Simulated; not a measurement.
# F6CrHg, revPBE +U: a self-consistent calculation at fixed positions

Program: an electronic-structure code (development build), plane waves with its own PAW datasets. The cell matches entry 1525284 of the Crystallography Open Database, at 0.978 times its volume per atom.

## Input

Lengths are in Å, energies in eV and positions fractional. Keys for the starting density, mixing and convergence are left out.

```yaml
crystal:
  lattice:
    - [5.08934, 0.0, 0.0]
    - [-2.54467, 4.407499, 0.0]
    - [0.0, -2.93833, 4.719152]
  symmetry: { detect: false, time_reversal: true }
  atoms:
    - { symbol: F, position: [0.2385, 0.857, 0.7855] }
    - { symbol: F, position: [0.9285, 0.167, 0.7855] }
    - { symbol: F, position: [0.6185, 0.547, 0.7855] }
    - { symbol: F, position: [0.7615, 0.143, 0.2145] }
    - { symbol: F, position: [0.0715, 0.833, 0.2145] }
    - { symbol: F, position: [0.3815, 0.453, 0.2145] }
    - { symbol: Cr, position: [0.0, 0.0, 0.0], spin: 3.0 }
    - { symbol: Hg, position: [0.5, 0.0, 0.5] }
kpoints:
  mp_grid: { grid: [4, 5, 4], shift: [0.0, 0.5, 0.5] }
magnetization:
  spin_polarized: true
scf:
  occupations: { method: fermi_dirac }
  lower_state_search: "off"
hamiltonian:
  pseudopotentials: { kind: paw }
  xc: revpbe
  hubbard:
    projectors: all-electron-ortho-atomic
    sites: [{ l: d, u_eff: 3.08, site: 6 }]
    double_counting: amf
basis:
  ecutwfc: 420
```

## Result

- Free energy: -22064.1639 eV per cell, -2758.0205 eV per atom (its zero depends on the PAW datasets)
- Energy extrapolated to zero smearing: -22064.1631 eV per cell
- Valence electrons: 76
- k-points at the start of the run: 40
- Spin: collinear
- Total spin moment of the cell: about 2.0 μB

Electrons near each atom are the smooth valence density's integral over a sphere (radii in Å: F 0.96, Cr 1.40, Hg 1.40). The spheres may overlap, only waves up to 11 Å⁻¹ are summed, and the values aren't ionic charges. The spin moments are the program's own, from other spheres that don't overlap.

| Atom | Electrons | Spin moment, μB |
|---|---|---|
| F 1 | 6.71 | 0.04 |
| F 2 | 6.71 | 0.04 |
| F 3 | 6.71 | 0.04 |
| F 4 | 6.71 | 0.04 |
| F 5 | 6.71 | 0.04 |
| F 6 | 6.71 | 0.04 |
| Cr 7 | 14.54 | 1.45 |
| Hg 8 | 18.47 | 0.01 |

Eigenvalues of the Hubbard occupation matrices (spin up; spin down):

- Cr 7 3d: 0.23 0.31 0.32 0.97 0.97; 0.16 0.16 0.24 0.32 0.32

Long-wave Fourier components of the smooth valence density, as its integral over the cell times exp(-iG·r), in electrons:

| h k l | d, Å | Re | Im |
|---|---|---|---|
| 0 0 1 | 4.719 | 3.69 | 0.00 |
| 1 0 0 | 4.208 | -1.59 | 0.00 |
| 1 -1 0 | 4.208 | -1.56 | 0.00 |
| 0 1 -1 | 4.208 | -1.57 | 0.00 |
| 0 1 0 | 3.741 | 26.6 | 0.00 |
| 1 0 -1 | 3.741 | 26.6 | 0.00 |
| 1 -1 1 | 3.741 | 26.6 | 0.00 |
| 1 0 1 | 2.760 | 19.6 | 0.00 |
| 1 -1 -1 | 2.760 | 19.6 | 0.00 |
| 0 1 -2 | 2.760 | 19.6 | 0.00 |
| 1 1 -1 | 2.545 | 4.47 | 0.00 |
| 1 -2 1 | 2.545 | 4.52 | 0.00 |
| 2 -1 0 | 2.545 | 4.47 | 0.00 |
| 0 1 1 | 2.382 | -3.87 | 0.00 |

This state isn't known to be the ground state.
